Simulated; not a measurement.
# I2Li2O4H8, r2SCAN: a self-consistent calculation at fixed positions

Program: an electronic-structure code (development build), plane waves with its own PAW datasets. The cell is a slab in vacuum. It was generated, and needn't be a real material.

## Input

Lengths are in Å, energies in eV and positions fractional. Keys for the starting density, mixing and convergence are left out.

```yaml
crystal:
  lattice:
    - [7.024855, 0.0, 0.0]
    - [3.339463, -6.070543, 0.0]
    - [0.0, 0.0, 21.49305893]
  atoms:
    - { symbol: I, position: [0.200313, 0.363027, 0.56146078] }
    - { symbol: I, position: [0.775195, 0.942356, 0.43937909] }
    - { symbol: Li, position: [0.461862, 0.648794, 0.57142179] }
    - { symbol: Li, position: [0.510762, 0.657186, 0.43084704] }
    - { symbol: O, position: [0.290332, 0.859806, 0.49678132] }
    - { symbol: O, position: [0.679561, 0.452913, 0.5051034] }
    - { symbol: O, position: [0.30335, 0.515205, 0.40586329] }
    - { symbol: O, position: [0.667099, 0.791672, 0.59397924] }
    - { symbol: H, position: [0.147152, 0.857814, 0.49549484] }
    - { symbol: H, position: [0.816899, 0.450512, 0.50524921] }
    - { symbol: H, position: [0.274419, 0.991477, 0.51818561] }
    - { symbol: H, position: [0.699553, 0.323091, 0.48410322] }
    - { symbol: H, position: [0.176405, 0.643624, 0.39547651] }
    - { symbol: H, position: [0.799378, 0.657609, 0.60452349] }
    - { symbol: H, position: [0.25486, 0.434216, 0.43583463] }
    - { symbol: H, position: [0.717055, 0.876203, 0.56576597] }
kpoints:
  mp_grid: { grid: [3, 3, 1], shift: [0.5, 0.5, 0.0] }
magnetization:
  spin_polarized: false
scf:
  occupations: { method: fermi_dirac, width: 0.0283 }
  lower_state_search: "off"
hamiltonian:
  pseudopotentials: { kind: paw }
  xc: r2scan
efield:
  axis: 3
  dipole_correction: true
basis:
  ecutwfc: 500
```

## Result

- Free energy: -17874.7277 eV per cell, -1117.1705 eV per atom (its zero depends on the PAW datasets)
- Energy extrapolated to zero smearing: -17874.7277 eV per cell
- Valence electrons: 72
- k-points at the start of the run: 5
- Spin: not polarised

Electrons near each atom are the smooth valence density's integral over a sphere (radii in Å: I 1.40, Li 1.40, O 0.95, H 0.66). The spheres may overlap, only waves up to 11 Å⁻¹ are summed, and the values aren't ionic charges.

| Atom | Electrons |
|---|---|
| I 1 | 15.12 |
| I 2 | 15.12 |
| Li 3 | 2.70 |
| Li 4 | 2.70 |
| O 5 | 5.99 |
| O 6 | 6.06 |
| O 7 | 6.00 |
| O 8 | 5.97 |
| H 9 | 0.93 |
| H 10 | 1.07 |
| H 11 | 1.01 |
| H 12 | 1.08 |
| H 13 | 1.15 |
| H 14 | 1.04 |
| H 15 | 0.92 |
| H 16 | 0.92 |

Long-wave Fourier components of the smooth valence density, as its integral over the cell times exp(-iG·r), in electrons:

| h k l | d, Å | Re | Im |
|---|---|---|---|
| 0 0 1 | 21.493 | -65.6 | 0.21 |
| 0 0 2 | 10.746 | 48.6 | -0.35 |
| 0 0 3 | 7.164 | -26.3 | 0.39 |
| 1 0 0 | 6.155 | -5.64 | -0.61 |
| 0 1 0 | 6.071 | -5.37 | 7.83 |
| 1 1 0 | 6.005 | -9.77 | 11.7 |
| 1 0 1 | 5.917 | 8.62 | 0.66 |
| 1 0 -1 | 5.917 | 1.35 | 0.37 |
| 0 1 1 | 5.842 | 7.59 | -11.0 |
| 0 1 -1 | 5.842 | 1.41 | -2.23 |
| 1 1 1 | 5.783 | 15.5 | -18.6 |
| 1 1 -1 | 5.783 | 0.40 | -0.55 |
| 0 0 4 | 5.373 | 4.86 | -0.32 |
| 1 0 2 | 5.341 | -10.9 | -0.62 |

This state isn't known to be the ground state.
